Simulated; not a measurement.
# Yb2Ir4, r2SCANh: a self-consistent calculation at fixed positions

Program: an electronic-structure code (development build), plane waves with its own PAW datasets. The cell matches entry 1523888 of the Crystallography Open Database, at 1.028 times its volume per atom.

## Input

Lengths are in Å, energies in eV and positions fractional. Keys for the starting density, mixing and convergence are left out.

```yaml
crystal:
  lattice:
    - [0.0, 3.76934386, 3.76934386]
    - [3.76934386, 0.0, 3.76934386]
    - [3.76934386, 3.76934386, 0.0]
  atoms:
    - { symbol: Yb, position: [0.0, 0.0, 0.0], spin: 1.0 }
    - { symbol: Yb, position: [0.25, 0.25, 0.25], spin: -1.0 }
    - { symbol: Ir, position: [0.625, 0.625, 0.625], spin: 1.0 }
    - { symbol: Ir, position: [0.125, 0.625, 0.625], spin: -1.0 }
    - { symbol: Ir, position: [0.625, 0.625, 0.125], spin: 1.0 }
    - { symbol: Ir, position: [0.625, 0.125, 0.625], spin: -1.0 }
kpoints:
  mp_grid: { grid: [4, 4, 4], shift: [0, 0, 0] }
magnetization:
  spin_polarized: true
scf:
  occupations: { method: fermi_dirac, width: 0.0172 }
hamiltonian:
  pseudopotentials: { kind: paw }
  xc: r2scanh
basis:
  ecutwfc: 500
```

## Result

- Free energy: -75399.9255 eV per cell, -12566.6542 eV per atom (its zero depends on the PAW datasets)
- Energy extrapolated to zero smearing: -75399.9251 eV per cell
- Valence electrons: 116
- k-points at the start of the run: 18
- Spin: collinear
- Total spin moment of the cell: about -0.3 μB

Electrons near each atom are the smooth valence density's integral over a sphere (radii in Å: Yb 1.40, Ir 1.40). The spheres may overlap, only waves up to 11 Å⁻¹ are summed, and the values aren't ionic charges. The spin moments are the program's own, from other spheres that don't overlap.

| Atom | Electrons | Spin moment, μB |
|---|---|---|
| Yb 1 | 22.01 | 0.63 |
| Yb 2 | 22.01 | -0.63 |
| Ir 3 | 16.18 | -0.10 |
| Ir 4 | 16.18 | -0.12 |
| Ir 5 | 16.18 | 0.00 |
| Ir 6 | 16.18 | -0.10 |

Long-wave Fourier components of the smooth valence density, as its integral over the cell times exp(-iG·r), in electrons:

| h k l | d, Å | Re | Im |
|---|---|---|---|
| 0 0 1 | 4.353 | 1.02 | -1.02 |
| 0 1 0 | 4.353 | 1.01 | -1.01 |
| 1 0 0 | 4.353 | 1.01 | -1.01 |
| 1 1 1 | 4.353 | 1.01 | 1.01 |
| 0 1 -1 | 2.665 | 30.1 | 0.00 |
| 1 0 -1 | 2.665 | 30.1 | 0.00 |
| 1 1 2 | 2.665 | 30.1 | 0.00 |
| 1 2 1 | 2.665 | 30.1 | 0.00 |
| 1 -1 0 | 2.665 | 30.1 | 0.00 |
| 2 1 1 | 2.665 | 30.1 | 0.00 |
| 0 1 2 | 2.273 | 23.4 | 23.4 |
| 0 2 1 | 2.273 | 23.4 | 23.4 |
| 1 0 2 | 2.273 | 23.4 | 23.4 |
| 1 1 -1 | 2.273 | 23.4 | -23.4 |

This state isn't known to be the ground state.
